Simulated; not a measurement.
# MnInNi2, LDA: a self-consistent calculation at fixed positions

Program: an electronic-structure code (development build), plane waves with its own PAW datasets. The cell matches entry 1537968 of the Crystallography Open Database, at 0.998 times its volume per atom.

## Input

Lengths are in Å, energies in eV and positions fractional. Keys for the starting density, mixing and convergence are left out.

```yaml
crystal:
  lattice:
    - [0.0, 3.03527507, 3.03527507]
    - [3.03527507, 0.0, 3.03527507]
    - [3.03527507, 3.03527507, 0.0]
  atoms:
    - { symbol: Mn, position: [0.5, 0.5, 0.5], spin: 4.5, spin_axis: [1.0, 0.0, 0.0] }
    - { symbol: In, position: [0.0, 0.0, 0.0] }
    - { symbol: Ni, position: [0.25, 0.25, 0.25], spin: 2, spin_axis: [-0.5, 0.86602, 0.0] }
    - { symbol: Ni, position: [0.75, 0.75, 0.75], spin: 2, spin_axis: [-0.49999, -0.86603, 0.0] }
kpoints:
  mp_grid: { grid: [5, 5, 5], shift: [0.0, 0.0, 0.0] }
magnetization:
  noncollinear: true
  spin_orbit: false
scf:
  occupations: { method: fermi_dirac }
hamiltonian:
  pseudopotentials: { kind: paw }
  xc: lda
basis:
  ecutwfc: 420
```

## Result

- Free energy: -20845.0770 eV per cell, -5211.2693 eV per atom (its zero depends on the PAW datasets)
- Energy extrapolated to zero smearing: -20845.0206 eV per cell
- Valence electrons: 64
- k-points at the start of the run: 10
- Spin: spinor wavefunctions
- Total spin moment of the cell: about (4.3, 0.0, 0.0) μB

Electrons near each atom are the smooth valence density's integral over a sphere (radii in Å: Mn 1.40, In 1.40, Ni 1.38). The spheres may overlap, only waves up to 11 Å⁻¹ are summed, and the values aren't ionic charges. The spin moments are the program's own, under a smooth weight round each atom that overlaps its neighbours', so an atom can show some of a neighbour's spin and they needn't add up to the total.

| Atom | Electrons | Spin moment (x, y, z), μB |
|---|---|---|
| Mn 1 | 14.40 | 3.28, 0.00, 0.00 |
| In 2 | 11.86 | -0.01, 0.00, 0.00 |
| Ni 3 | 17.68 | 0.41, 0.00, 0.00 |
| Ni 4 | 17.68 | 0.41, 0.00, 0.00 |

Long-wave Fourier components of the smooth valence density, as its integral over the cell times exp(-iG·r), in electrons:

| h k l | d, Å | Re | Im |
|---|---|---|---|
| 0 0 1 | 3.505 | -2.74 | 0.00 |
| 0 1 0 | 3.505 | -2.74 | 0.00 |
| 1 0 0 | 3.505 | -2.74 | 0.00 |
| 1 1 1 | 3.505 | -2.74 | 0.00 |
| 0 1 1 | 3.035 | -9.33 | 0.00 |
| 1 0 1 | 3.035 | -9.33 | 0.00 |
| 1 1 0 | 3.035 | -9.33 | 0.00 |
| 0 1 -1 | 2.146 | 35.3 | 0.00 |
| 1 0 -1 | 2.146 | 35.3 | 0.00 |
| 1 1 2 | 2.146 | 35.3 | 0.00 |
| 1 -1 0 | 2.146 | 35.3 | 0.00 |
| 1 2 1 | 2.146 | 35.3 | 0.00 |
| 2 1 1 | 2.146 | 35.3 | 0.00 |
| 0 1 2 | 1.830 | -2.70 | 0.00 |

This state isn't known to be the ground state.
